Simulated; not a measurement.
# NbO3K, B3LYP: a self-consistent calculation at fixed positions

Program: an electronic-structure code (development build), plane waves with its own PAW datasets. The cell is strained, with displaced atoms. It was generated, and needn't be a real material.

## Input

Lengths are in Å, energies in eV and positions fractional. Keys for the starting density, mixing and convergence are left out.

```yaml
crystal:
  lattice:
    - [4.044467, -0.015794, -0.001546]
    - [-0.015794, 4.024552, -0.001522]
    - [-0.001572, -0.001547, 4.092337]
  atoms:
    - { symbol: Nb, position: [0.468371, 0.499602, 0.469561] }
    - { symbol: O, position: [0.505722, 0.496131, 0.032656] }
    - { symbol: K, position: [0.030865, 0.998144, 0.016379] }
    - { symbol: O, position: [0.514098, 0.001598, 0.527129] }
    - { symbol: O, position: [0.971013, 0.499734, 0.530964] }
kpoints:
  mp_grid: { grid: [2, 2, 2], shift: [0, 0, 0] }
magnetization:
  spin_polarized: false
scf:
  occupations: { method: fermi_dirac }
hamiltonian:
  pseudopotentials: { kind: paw }
  xc: b3lyp
basis:
  ecutwfc: 420
```

## Result

The hybrid ran on the mesh above. Its free energy and density were then corrected to a 5×5×5 mesh, by adding the change that a BLYP run showed between the two meshes.

- Free energy: -7821.3638 eV per cell, -1564.2728 eV per atom (its zero depends on the PAW datasets)
- Valence electrons: 40
- k-points at the start of the run: 8
- Spin: not polarised

Electrons near each atom are the smooth valence density's integral over a sphere (radii in Å: Nb 1.40, O 0.95, K 1.40). The spheres may overlap, only waves up to 11 Å⁻¹ are summed, and the values aren't ionic charges.

| Atom | Electrons |
|---|---|
| Nb 1 | 11.88 |
| O 2 | 5.82 |
| K 3 | 7.91 |
| O 4 | 5.76 |
| O 5 | 5.76 |

Long-wave Fourier components of the smooth valence density, as the integral over the cell of the density times exp(-iG·r), in electrons:

| h k l | d, Å | Re | Im |
|---|---|---|---|
| 0 0 1 | 4.092 | -7.31 | -1.47 |
| 1 0 0 | 4.044 | -7.37 | -1.28 |
| 0 1 0 | 4.024 | -7.33 | -0.14 |
| 1 0 -1 | 2.878 | 7.04 | -2.46 |
| 1 0 1 | 2.876 | 5.98 | 1.01 |
| 0 1 -1 | 2.870 | 6.62 | -1.53 |
| 0 1 1 | 2.868 | 6.60 | 1.56 |
| 1 -1 0 | 2.864 | 6.47 | -0.48 |
| 1 1 0 | 2.842 | 6.44 | -0.05 |
| 1 -1 -1 | 2.346 | 9.77 | 1.87 |
| 1 -1 1 | 2.346 | 10.0 | -4.99 |
| 1 1 -1 | 2.335 | 9.70 | 2.03 |
| 1 1 1 | 2.333 | 10.0 | -4.77 |
| 0 0 2 | 2.046 | 15.4 | -2.75 |

This state isn't known to be the ground state.
